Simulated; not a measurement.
# Be2Nb2Cr2Bi2Cd2Br2S4, a composed functional: a self-consistent calculation at fixed positions

Program: an electronic-structure code (development build), plane waves with its own PAW datasets. The cell is a stack of two films. It was generated, and needn't be a real material.

## Input

Lengths are in Å, energies in eV and positions fractional. Keys for the starting density, mixing and convergence are left out.

```yaml
crystal:
  lattice:
    - [7.234991, -0.000914, 0.008056]
    - [-0.581114, -3.377107, -0.002348]
    - [0.014724, 0.006682, 13.257189]
  atoms:
    - { symbol: Be, position: [0.994291, 0.941252, 0.025765] }
    - { symbol: Be, position: [0.795632, 0.465713, 0.186816] }
    - { symbol: Nb, position: [0.712381, 0.921443, 0.085497] }
    - { symbol: Nb, position: [0.069021, 0.476051, 0.116084] }
    - { symbol: Cr, position: [0.358111, 0.950605, 0.167202] }
    - { symbol: Cr, position: [0.435792, 0.437798, 0.034865] }
    - { symbol: Bi, position: [0.347943, 0.909314, 0.341797] }
    - { symbol: Bi, position: [0.209527, 0.3162, 0.632661] }
    - { symbol: Cd, position: [0.788906, 0.615287, 0.488161] }
    - { symbol: Cd, position: [0.80617, 0.596433, 0.853991] }
    - { symbol: Br, position: [0.091685, 0.255005, 0.905013] }
    - { symbol: Br, position: [0.5172, 0.923715, 0.805474] }
    - { symbol: S, position: [0.608317, 0.503641, 0.31246] }
    - { symbol: S, position: [0.957973, 0.654504, 0.66593] }
    - { symbol: S, position: [0.498178, 0.945182, 0.522427] }
    - { symbol: S, position: [0.067523, 0.248025, 0.452372] }
kpoints:
  mp_grid: { grid: [3, 5, 2], shift: [0.5, 0.5, 0.0] }
magnetization:
  spin_polarized: false
scf:
  occupations: { method: fermi_dirac }
  lower_state_search: "off"
hamiltonian:
  pseudopotentials: { kind: paw }
  xc: { exchange: rpbe, correlation: vwn5 }
basis:
  ecutwfc: 420
```

## Result

- Free energy: -67216.7365 eV per cell, -4201.0460 eV per atom (its zero depends on the PAW datasets)
- Energy extrapolated to zero smearing: -67216.5587 eV per cell
- Valence electrons: 166
- k-points at the start of the run: 16
- Spin: not polarised

Electrons near each atom are the smooth valence density's integral over a sphere (radii in Å: Be 1.31, Nb 1.40, Cr 1.40, Bi 1.40, Cd 1.40, Br 1.40, S 1.32). The spheres may overlap, only waves up to 11 Å⁻¹ are summed, and the values aren't ionic charges.

| Atom | Electrons |
|---|---|
| Be 1 | 3.11 |
| Be 2 | 2.50 |
| Nb 3 | 11.62 |
| Nb 4 | 11.68 |
| Cr 5 | 13.69 |
| Cr 6 | 13.30 |
| Bi 7 | 13.04 |
| Bi 8 | 12.87 |
| Cd 9 | 18.71 |
| Cd 10 | 18.73 |
| Br 11 | 6.33 |
| Br 12 | 6.16 |
| S 13 | 5.52 |
| S 14 | 5.55 |
| S 15 | 5.38 |
| S 16 | 5.41 |

Long-wave Fourier components of the smooth valence density, as its integral over the cell times exp(-iG·r), in electrons:

| h k l | d, Å | Re | Im |
|---|---|---|---|
| 0 0 1 | 13.257 | 9.19 | -10.2 |
| 1 0 0 | 7.130 | -4.08 | 4.51 |
| 0 0 2 | 6.629 | 19.6 | -10.3 |
| 1 0 1 | 6.285 | -20.6 | 20.5 |
| 1 0 -1 | 6.274 | 9.88 | -18.1 |
| 1 0 2 | 4.860 | -18.1 | 14.1 |
| 1 0 -2 | 4.850 | 27.0 | 16.3 |
| 0 0 3 | 4.419 | -23.8 | -15.0 |
| 1 0 3 | 3.760 | -6.90 | -27.8 |
| 1 0 -3 | 3.753 | -16.8 | -37.7 |
| 2 0 0 | 3.565 | -17.7 | 21.1 |
| 2 0 1 | 3.445 | 18.3 | -2.26 |
| 2 0 -1 | 3.441 | 6.64 | 6.25 |
| 0 1 0 | 3.377 | -18.2 | 15.4 |

This state isn't known to be the ground state.
